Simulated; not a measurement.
# Ba4I4F4, r2SCAN: a self-consistent calculation at fixed positions

Program: an electronic-structure code (development build), plane waves with its own PAW datasets. The cell is strained, with displaced atoms. It was generated, and needn't be a real material.

## Input

Lengths are in Å, energies in eV and positions fractional. Keys for the starting density, mixing and convergence are left out.

```yaml
crystal:
  lattice:
    - [4.583998, 0.05141, -7.833033]
    - [-0.033703, 4.548876, -0.04975]
    - [4.681096, -0.118815, 7.889789]
  atoms:
    - { symbol: Ba, position: [0.004462, 0.218984, 0.186161] }
    - { symbol: Ba, position: [0.519755, 0.255861, 0.709767] }
    - { symbol: Ba, position: [0.451237, 0.765214, 0.284248] }
    - { symbol: Ba, position: [0.915901, 0.746748, 0.772163] }
    - { symbol: I, position: [0.301888, 0.296198, 0.932161] }
    - { symbol: I, position: [0.793674, 0.25974, 0.4788] }
    - { symbol: I, position: [0.189431, 0.786395, 0.535206] }
    - { symbol: I, position: [0.708544, 0.738369, 0.034222] }
    - { symbol: F, position: [0.367297, 0.286031, 0.383901] }
    - { symbol: F, position: [0.899015, 0.238055, 0.916752] }
    - { symbol: F, position: [0.144376, 0.708514, 0.125757] }
    - { symbol: F, position: [0.629373, 0.701687, 0.619399] }
kpoints:
  mp_grid: { grid: [3, 4, 3], shift: [0.5, 0.0, 0.0] }
magnetization:
  spin_polarized: false
scf:
  occupations: { method: fermi_dirac, width: 0.0584 }
  lower_state_search: "off"
hamiltonian:
  pseudopotentials: { kind: paw }
  xc: r2scan
basis:
  ecutwfc: 500
```

## Result

- Free energy: -57233.6916 eV per cell, -4769.4743 eV per atom (its zero depends on the PAW datasets)
- Energy extrapolated to zero smearing: -57233.6916 eV per cell
- Valence electrons: 136
- k-points at the start of the run: 19
- Spin: not polarised

Electrons near each atom are the smooth valence density's integral over a sphere (radii in Å: Ba 1.40, I 1.40, F 0.96). The spheres may overlap, only waves up to 11 Å⁻¹ are summed, and the values aren't ionic charges.

| Atom | Electrons |
|---|---|
| Ba 1 | 7.45 |
| Ba 2 | 7.36 |
| Ba 3 | 7.35 |
| Ba 4 | 7.42 |
| I 5 | 15.18 |
| I 6 | 15.22 |
| I 7 | 15.19 |
| I 8 | 15.24 |
| F 9 | 6.72 |
| F 10 | 6.79 |
| F 11 | 6.73 |
| F 12 | 6.77 |

Long-wave Fourier components of the smooth valence density, as the integral over the cell of the density times exp(-iG·r), in electrons:

| h k l | d, Å | Re | Im |
|---|---|---|---|
| 0 0 1 | 8.023 | -0.08 | 3.63 |
| 1 0 0 | 7.939 | 0.81 | 1.68 |
| 1 0 -1 | 7.860 | 9.85 | 2.78 |
| 1 0 1 | 4.632 | -1.30 | -0.52 |
| 1 0 -2 | 4.585 | -2.45 | 9.36 |
| 0 1 0 | 4.548 | -5.77 | -0.05 |
| 2 0 -1 | 4.537 | 2.69 | 6.12 |
| 0 0 2 | 4.012 | 29.4 | -1.33 |
| 0 1 -1 | 3.997 | -6.92 | 0.98 |
| 1 1 -1 | 3.974 | -23.3 | 7.46 |
| 2 0 0 | 3.970 | -24.1 | 5.06 |
| 1 -1 0 | 3.949 | 5.46 | -0.01 |
| 1 1 0 | 3.944 | 3.42 | 0.27 |
| 2 0 -2 | 3.930 | -7.52 | -1.82 |

This state isn't known to be the ground state.
